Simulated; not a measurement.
# Ag6Zn2, a composed functional: a self-consistent calculation at fixed positions

Program: an electronic-structure code (development build), plane waves with its own PAW datasets. The cell is a known structure type with other elements put in, then strained and with its atoms displaced. It was generated, and needn't be a real material.

## Input

Lengths are in Å, energies in eV and positions fractional. Keys for the starting density, mixing and convergence are left out.

```yaml
crystal:
  lattice:
    - [5.226874, -0.1472, -0.007124]
    - [-0.119185, 4.554996, -0.046753]
    - [-0.006232, -0.050512, 5.185829]
  atoms:
    - { symbol: Ag, position: [0.245478, 0.022472, 0.846558] }
    - { symbol: Ag, position: [0.763097, 0.911266, 0.842944] }
    - { symbol: Ag, position: [0.790021, 0.533883, 0.173698] }
    - { symbol: Ag, position: [0.238537, 0.491919, 0.137149] }
    - { symbol: Zn, position: [0.966241, 0.014941, 0.322478] }
    - { symbol: Zn, position: [0.546263, 0.52758, 0.676158] }
    - { symbol: Ag, position: [0.0588, 0.538164, 0.62762] }
    - { symbol: Ag, position: [0.506458, 0.960839, 0.353112] }
kpoints:
  mp_grid: { grid: [2, 3, 2], shift: [0, 0, 0] }
magnetization:
  spin_polarized: false
scf:
  occupations: { method: gaussian, width: 0.014 }
hamiltonian:
  pseudopotentials: { kind: paw }
  xc: { exchange: pbesol, correlation: pbesol, exx: { coeff: 0.193 } }
basis:
  ecutwfc: 420
```

## Result

The hybrid ran on the mesh above. Its free energy and density were then corrected to a 4×4×4 mesh, by adding the change that a PBEsol run showed between the two meshes.

- Free energy: -51811.3623 eV per cell, -6476.4203 eV per atom (its zero depends on the PAW datasets)
- Valence electrons: 138
- k-points at the start of the run: 8
- Spin: not polarised

Electrons near each atom are the smooth valence density's integral over a sphere (radii in Å: Ag 1.40, Zn 1.40). The spheres may overlap, only waves up to 11 Å⁻¹ are summed, and the values aren't ionic charges.

| Atom | Electrons |
|---|---|
| Ag 1 | 18.30 |
| Ag 2 | 18.51 |
| Ag 3 | 18.49 |
| Ag 4 | 18.38 |
| Zn 5 | 11.47 |
| Zn 6 | 11.56 |
| Ag 7 | 18.34 |
| Ag 8 | 18.25 |

Long-wave Fourier components of the smooth valence density, as its integral over the cell times exp(-iG·r), in electrons:

| h k l | d, Å | Re | Im |
|---|---|---|---|
| 1 0 0 | 5.221 | 6.19 | -0.59 |
| 0 0 1 | 5.185 | 6.06 | -1.17 |
| 0 1 0 | 4.549 | -2.09 | 17.0 |
| 1 0 -1 | 3.685 | -2.36 | -4.26 |
| 1 0 1 | 3.673 | 7.43 | 0.19 |
| 1 -1 0 | 3.526 | 0.38 | 4.91 |
| 0 1 -1 | 3.454 | 4.62 | -7.94 |
| 0 1 1 | 3.386 | -3.94 | 6.16 |
| 1 1 0 | 3.341 | -23.1 | 1.97 |
| 1 -1 1 | 2.934 | 18.4 | 6.41 |
| 1 -1 -1 | 2.898 | 8.37 | -12.4 |
| 1 1 -1 | 2.830 | 2.23 | -1.98 |
| 1 1 1 | 2.787 | -2.40 | 1.52 |
| 2 0 0 | 2.611 | -10.3 | -4.57 |

This state isn't known to be the ground state.
